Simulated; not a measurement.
# Pt8Ti, HSE06: a self-consistent calculation at fixed positions

Program: an electronic-structure code (development build), plane waves with its own PAW datasets. The cell matches entry 1522696 of the Crystallography Open Database, at 1.014 times its volume per atom.

## Input

Lengths are in Å, energies in eV and positions fractional. Keys for the starting density, mixing and convergence are left out.

```yaml
crystal:
  lattice:
    - [0.0, 0.0, 3.914452]
    - [4.174612, -4.174612, 1.957226]
    - [4.174612, 4.174612, -1.957226]
  atoms:
    - { symbol: Pt, position: [0.333, 0.0, 0.666] }
    - { symbol: Pt, position: [0.333, 0.334, 0.0] }
    - { symbol: Pt, position: [0.667, 0.0, 0.334] }
    - { symbol: Pt, position: [0.667, 0.666, 0.0] }
    - { symbol: Ti, position: [0.0, 0.0, 0.0] }
    - { symbol: Pt, position: [0.0, 0.327, 0.327] }
    - { symbol: Pt, position: [0.327, 0.673, 0.327] }
    - { symbol: Pt, position: [0.0, 0.673, 0.673] }
    - { symbol: Pt, position: [0.673, 0.327, 0.673] }
kpoints:
  mp_grid: { grid: [4, 2, 2], shift: [0, 0, 0] }
magnetization:
  spin_polarized: false
scf:
  occupations: { method: fermi_dirac, width: 0.1465 }
hamiltonian:
  pseudopotentials: { kind: paw }
  xc: hse06
basis:
  ecutwfc: 420
```

## Result

The hybrid ran on the mesh above. Its free energy and density were then corrected to a 5×3×3 mesh, by adding the change that a PBE run showed between the two meshes.

- Free energy: -102704.9654 eV per cell, -11411.6628 eV per atom (its zero depends on the PAW datasets)
- Valence electrons: 156
- k-points at the start of the run: 9
- Spin: not polarised

Electrons near each atom are the smooth valence density's integral over a sphere (radii in Å: Pt 1.40, Ti 1.40). The spheres may overlap, only waves up to 11 Å⁻¹ are summed, and the values aren't ionic charges.

| Atom | Electrons |
|---|---|
| Pt 1 | 17.15 |
| Pt 2 | 17.15 |
| Pt 3 | 17.15 |
| Pt 4 | 17.15 |
| Ti 5 | 10.91 |
| Pt 6 | 17.09 |
| Pt 7 | 17.09 |
| Pt 8 | 17.09 |
| Pt 9 | 17.09 |

Long-wave Fourier components of the smooth valence density, as its integral over the cell times exp(-iG·r), in electrons:

| h k l | d, Å | Re | Im |
|---|---|---|---|
| 0 0 1 | 5.904 | -3.31 | 0.00 |
| 0 1 0 | 5.904 | -3.31 | 0.00 |
| 0 1 1 | 4.175 | -6.81 | 0.00 |
| 0 1 -1 | 4.175 | -6.81 | 0.00 |
| 1 0 0 | 3.544 | -3.38 | 0.00 |
| 1 0 -1 | 3.544 | -3.38 | 0.00 |
| 1 1 -1 | 3.544 | -3.38 | 0.00 |
| 1 1 0 | 3.544 | -3.38 | 0.00 |
| 0 0 2 | 2.952 | -6.49 | 0.00 |
| 0 2 0 | 2.952 | -6.49 | 0.00 |
| 1 0 1 | 2.702 | -3.86 | 0.00 |
| 1 0 -2 | 2.702 | -3.86 | 0.00 |
| 1 1 1 | 2.702 | -3.86 | 0.00 |
| 1 1 -2 | 2.702 | -3.86 | 0.00 |

This state isn't known to be the ground state.
